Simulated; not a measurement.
# IAs4O6K, PBE with spin-orbit coupling: a self-consistent calculation at fixed positions

Program: an electronic-structure code (development build), plane waves with its own PAW datasets. The cell is strained, with displaced atoms. It was generated, and needn't be a real material.

## Input

Lengths are in Å, energies in eV and positions fractional. Keys for the starting density, mixing and convergence are left out.

```yaml
crystal:
  lattice:
    - [2.567375, 4.635888, 0.074292]
    - [-2.712507, 4.71968, -0.011714]
    - [0.149325, 0.062729, 9.336896]
  atoms:
    - { symbol: I, position: [0.010833, 0.002385, 0.01709] }
    - { symbol: As, position: [0.324201, 0.349908, 0.20059] }
    - { symbol: As, position: [0.686514, 0.63115, 0.212983] }
    - { symbol: As, position: [0.369419, 0.289098, 0.764051] }
    - { symbol: As, position: [0.67539, 0.665862, 0.789408] }
    - { symbol: O, position: [0.487627, 0.497595, 0.3168] }
    - { symbol: O, position: [0.498793, 0.000986, 0.322409] }
    - { symbol: O, position: [0.969122, 0.519089, 0.304837] }
    - { symbol: O, position: [0.966482, 0.50045, 0.676973] }
    - { symbol: O, position: [0.51409, 0.985785, 0.687876] }
    - { symbol: O, position: [0.505937, 0.50142, 0.676058] }
    - { symbol: K, position: [0.992788, 0.983165, 0.498309] }
kpoints:
  mp_grid: { grid: [4, 4, 2], shift: [0.5, 0.0, 0.5] }
magnetization:
  noncollinear: true
  spin_orbit: true
scf:
  occupations: { method: fermi_dirac }
hamiltonian:
  pseudopotentials: { kind: paw_fr }
  xc: pbe
basis:
  ecutwfc: 420
```

## Result

- Free energy: -31880.9145 eV per cell, -2656.7429 eV per atom (its zero depends on the PAW datasets)
- Energy extrapolated to zero smearing: -31880.9145 eV per cell
- Valence electrons: 122
- k-points at the start of the run: 16
- Spin: spinor wavefunctions, with every site's spin moment under 0.01 μB

Electrons near each atom are the smooth valence density's integral over a sphere (radii in Å: I 1.40, As 1.40, O 0.95, K 1.40). The spheres may overlap, only waves up to 11 Å⁻¹ are summed, and the values aren't ionic charges.

| Atom | Electrons |
|---|---|
| I 1 | 15.10 |
| As 2 | 14.52 |
| As 3 | 15.56 |
| As 4 | 15.46 |
| As 5 | 15.33 |
| O 6 | 5.75 |
| O 7 | 5.59 |
| O 8 | 5.98 |
| O 9 | 5.81 |
| O 10 | 6.03 |
| O 11 | 5.71 |
| K 12 | 7.78 |

Long-wave Fourier components of the smooth valence density, as the integral over the cell of the density times exp(-iG·r), in electrons:

| h k l | d, Å | Re | Im |
|---|---|---|---|
| 0 0 1 | 9.332 | 5.63 | -1.52 |
| 1 1 0 | 4.676 | -14.4 | -1.70 |
| 0 0 2 | 4.666 | -44.5 | -7.94 |
| 0 1 0 | 4.659 | -15.2 | -0.60 |
| 1 0 0 | 4.534 | -14.8 | 4.04 |
| 0 1 -1 | 4.205 | 3.98 | -5.21 |
| 1 1 1 | 4.204 | 5.58 | -6.29 |
| 1 1 -1 | 4.157 | 4.79 | 1.64 |
| 1 0 1 | 4.135 | 4.10 | -6.19 |
| 0 1 1 | 4.133 | 5.69 | 3.81 |
| 1 0 -1 | 4.023 | 8.18 | 4.19 |
| 0 1 -2 | 3.333 | 44.8 | -1.36 |
| 1 1 2 | 3.326 | 43.6 | -0.63 |
| 1 0 2 | 3.310 | 37.2 | -5.65 |

This state isn't known to be the ground state.
